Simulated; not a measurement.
# CaF6Pd, HSE06: a self-consistent calculation at fixed positions

Program: an electronic-structure code (development build), plane waves with its own PAW datasets. The cell is strained, with displaced atoms. It was generated, and needn't be a real material.

## Input

Lengths are in Å, energies in eV and positions fractional. Keys for the starting density, mixing and convergence are left out.

```yaml
crystal:
  lattice:
    - [2.652639, 4.688023, -0.079861]
    - [-2.61851, 4.668319, -0.092741]
    - [-2.617817, 1.456155, 4.894349]
  atoms:
    - { symbol: Ca, position: [0.50743, 0.997217, 0.512085] }
    - { symbol: F, position: [0.253925, 0.83738, 0.797978] }
    - { symbol: F, position: [0.906165, 0.451397, 0.790037] }
    - { symbol: F, position: [0.633142, 0.112509, 0.800272] }
    - { symbol: F, position: [0.749049, 0.135314, 0.22528] }
    - { symbol: F, position: [0.101153, 0.530868, 0.212214] }
    - { symbol: F, position: [0.365112, 0.891862, 0.197888] }
    - { symbol: Pd, position: [0.99001, 0.990136, 0.99934] }
kpoints:
  mp_grid: { grid: [3, 3, 2], shift: [0, 0, 0] }
magnetization:
  spin_polarized: false
scf:
  occupations: { method: cold, width: 0.1316 }
hamiltonian:
  pseudopotentials: { kind: paw }
  xc: hse06
basis:
  ecutwfc: 420
```

## Result

The hybrid ran on the mesh above. Its free energy and density were then corrected to a 4×5×4 mesh, by adding the change that a PBE run showed between the two meshes.

- Free energy: -13643.0909 eV per cell, -1705.3864 eV per atom (its zero depends on the PAW datasets)
- Valence electrons: 70
- k-points at the start of the run: 10
- Spin: not polarised

Electrons near each atom are the smooth valence density's integral over a sphere (radii in Å: Ca 1.40, F 0.96, Pd 1.40). The spheres may overlap, only waves up to 11 Å⁻¹ are summed, and the values aren't ionic charges.

| Atom | Electrons |
|---|---|
| Ca 1 | 8.50 |
| F 2 | 6.72 |
| F 3 | 6.70 |
| F 4 | 6.78 |
| F 5 | 6.72 |
| F 6 | 6.72 |
| F 7 | 6.70 |
| Pd 8 | 17.84 |

Long-wave Fourier components of the smooth valence density, as its integral over the cell times exp(-iG·r), in electrons:

| h k l | d, Å | Re | Im |
|---|---|---|---|
| 0 0 1 | 4.927 | 17.3 | 0.37 |
| 1 1 0 | 4.507 | 8.15 | 2.43 |
| 1 0 0 | 4.381 | 8.53 | 0.92 |
| 0 1 1 | 4.344 | 9.36 | 1.10 |
| 1 0 -1 | 3.934 | 23.3 | 0.02 |
| 0 1 0 | 3.932 | 24.7 | 0.78 |
| 1 1 1 | 3.886 | 24.4 | 1.22 |
| 1 1 -1 | 2.953 | 12.6 | 0.41 |
| 1 0 1 | 2.863 | 12.8 | -0.78 |
| 0 1 2 | 2.844 | 14.4 | 1.05 |
| 2 1 0 | 2.692 | 0.56 | 1.12 |
| 1 2 1 | 2.674 | 1.10 | 0.90 |
| 1 -1 -1 | 2.635 | 0.09 | 0.59 |
| 0 1 -1 | 2.509 | 5.50 | 1.28 |

This state isn't known to be the ground state.
